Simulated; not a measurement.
# Tl6OsPt, a composed functional: a self-consistent calculation at fixed positions

Program: an electronic-structure code (development build), plane waves with its own PAW datasets. The cell is a known structure type with other elements put in, then strained and with its atoms displaced. It was generated, and needn't be a real material.

## Input

Lengths are in Å, energies in eV and positions fractional. Keys for the starting density, mixing and convergence are left out.

```yaml
crystal:
  lattice:
    - [6.336655, -0.06147, 0.056161]
    - [-3.221562, 5.589054, 0.050195]
    - [-3.132585, 1.96959, 5.914319]
  atoms:
    - { symbol: Tl, position: [0.229091, 0.079271, 0.786347] }
    - { symbol: Tl, position: [0.910858, 0.381548, 0.780639] }
    - { symbol: Tl, position: [0.624975, 0.771402, 0.777079] }
    - { symbol: Tl, position: [0.770161, 0.935259, 0.223992] }
    - { symbol: Tl, position: [0.081316, 0.62751, 0.227879] }
    - { symbol: Tl, position: [0.395796, 0.273184, 0.206895] }
    - { symbol: Os, position: [0.505991, 0.494229, 0.514541] }
    - { symbol: Pt, position: [0.023014, 0.000412, 0.009652] }
kpoints:
  mp_grid: { grid: [4, 4, 3], shift: [0.0, 0.0, 0.5] }
magnetization:
  spin_polarized: false
scf:
  occupations: { method: fermi_dirac, width: 0.0214 }
  lower_state_search: "off"
hamiltonian:
  pseudopotentials: { kind: paw }
  xc: { exchange: { pbe: 0.82, rpw86: 0.18 }, correlation: pbesol }
basis:
  ecutwfc: 420
```

## Result

- Free energy: -92808.0024 eV per cell, -11601.0003 eV per atom (its zero depends on the PAW datasets)
- Energy extrapolated to zero smearing: -92807.9985 eV per cell
- Valence electrons: 112
- k-points at the start of the run: 26
- Spin: not polarised

Electrons near each atom are the smooth valence density's integral over a sphere (radii in Å: Tl 1.40, Os 1.40, Pt 1.40). The spheres may overlap, only waves up to 11 Å⁻¹ are summed, and the values aren't ionic charges.

| Atom | Electrons |
|---|---|
| Tl 1 | 11.79 |
| Tl 2 | 11.49 |
| Tl 3 | 11.46 |
| Tl 4 | 11.48 |
| Tl 5 | 11.61 |
| Tl 6 | 11.49 |
| Os 7 | 14.76 |
| Pt 8 | 18.27 |

Long-wave Fourier components of the smooth valence density, as its integral over the cell times exp(-iG·r), in electrons:

| h k l | d, Å | Re | Im |
|---|---|---|---|
| 0 0 1 | 5.914 | 14.3 | 0.31 |
| 1 -1 -1 | 5.295 | 6.69 | -2.09 |
| 1 0 0 | 5.261 | 6.60 | -0.24 |
| 0 1 0 | 5.259 | 5.52 | -0.95 |
| 0 1 1 | 4.771 | 31.2 | -1.46 |
| 1 -1 0 | 4.709 | 31.7 | -2.52 |
| 1 0 -1 | 4.587 | 30.2 | -1.58 |
| 1 0 1 | 3.494 | 19.8 | -4.16 |
| 1 -1 -2 | 3.462 | 21.0 | 1.18 |
| 0 1 -1 | 3.418 | 20.8 | -0.78 |
| 1 -2 -1 | 3.225 | -1.77 | -4.15 |
| 1 1 0 | 3.170 | 3.13 | 0.45 |
| 2 -1 -1 | 3.167 | -2.13 | -4.22 |
| 0 1 2 | 3.030 | -0.53 | 0.18 |

This state isn't known to be the ground state.
